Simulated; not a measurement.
# Fe2DySi2, PBE: a self-consistent calculation at fixed positions

Program: an electronic-structure code (development build), plane waves with its own PAW datasets. The cell is a known structure type with other elements put in, at an estimated volume. It was generated, and needn't be a real material.

## Input

Lengths are in Å, energies in eV and positions fractional. Keys for the starting density, mixing and convergence are left out.

```yaml
crystal:
  lattice:
    - [0.0, 4.09740274, 0.0]
    - [4.09740274, 0.0, 0.0]
    - [2.04870137, 2.04870137, -4.72471907]
  atoms:
    - { symbol: Fe, position: [0.75, 0.25, 0.5] }
    - { symbol: Fe, position: [0.25, 0.75, 0.5] }
    - { symbol: Dy, position: [0.0, 0.0, 0.0] }
    - { symbol: Si, position: [0.371, 0.371, 0.258] }
    - { symbol: Si, position: [0.629, 0.629, 0.742] }
kpoints:
  mp_grid: { grid: [5, 5, 4], shift: [0.5, 0.5, 0.0] }
magnetization:
  spin_polarized: true
scf:
  occupations: { method: fermi_dirac }
hamiltonian:
  pseudopotentials: { kind: paw }
  xc: pbe
basis:
  ecutwfc: 420
```

## Result

- Free energy: -20841.0304 eV per cell, -4168.2061 eV per atom (its zero depends on the PAW datasets)
- Energy extrapolated to zero smearing: -20840.9011 eV per cell
- Valence electrons: 60
- k-points at the start of the run: 51 (the crystal's symmetry wasn't imposed)
- Spin: collinear
- Total spin moment of the cell: about 5.4 μB

Electrons near each atom are the smooth valence density's integral over a sphere (radii in Å: Fe 1.40, Dy 1.40, Si 1.40). The spheres may overlap, only waves up to 11 Å⁻¹ are summed, and the values aren't ionic charges. The spin moments are the program's own, from other spheres that don't overlap.

| Atom | Electrons | Spin moment, μB |
|---|---|---|
| Fe 1 | 15.96 | 0.36 |
| Fe 2 | 15.96 | 0.36 |
| Dy 3 | 17.78 | 4.74 |
| Si 4 | 3.75 | -0.02 |
| Si 5 | 3.75 | -0.02 |

Long-wave Fourier components of the smooth valence density, as its integral over the cell times exp(-iG·r), in electrons:

| h k l | d, Å | Re | Im |
|---|---|---|---|
| 0 0 1 | 4.725 | -11.9 | 0.00 |
| 0 1 0 | 3.759 | 12.0 | 0.00 |
| 0 1 1 | 3.759 | 12.0 | 0.00 |
| 1 0 0 | 3.759 | 12.0 | 0.00 |
| 1 0 1 | 3.759 | 12.0 | 0.00 |
| 1 1 1 | 2.897 | -8.29 | 0.00 |
| 1 -1 0 | 2.897 | -8.29 | 0.00 |
| 0 1 2 | 2.497 | 11.7 | 0.00 |
| 0 1 -1 | 2.497 | 11.7 | 0.00 |
| 1 0 2 | 2.497 | 11.7 | 0.00 |
| 1 0 -1 | 2.497 | 11.7 | 0.00 |
| 1 1 0 | 2.470 | 30.7 | 0.00 |
| 1 1 2 | 2.470 | 30.7 | 0.00 |
| 1 -1 1 | 2.470 | 30.7 | 0.00 |

This state isn't known to be the ground state. An open f shell has many self-consistent states, and a run often ends in a higher one.
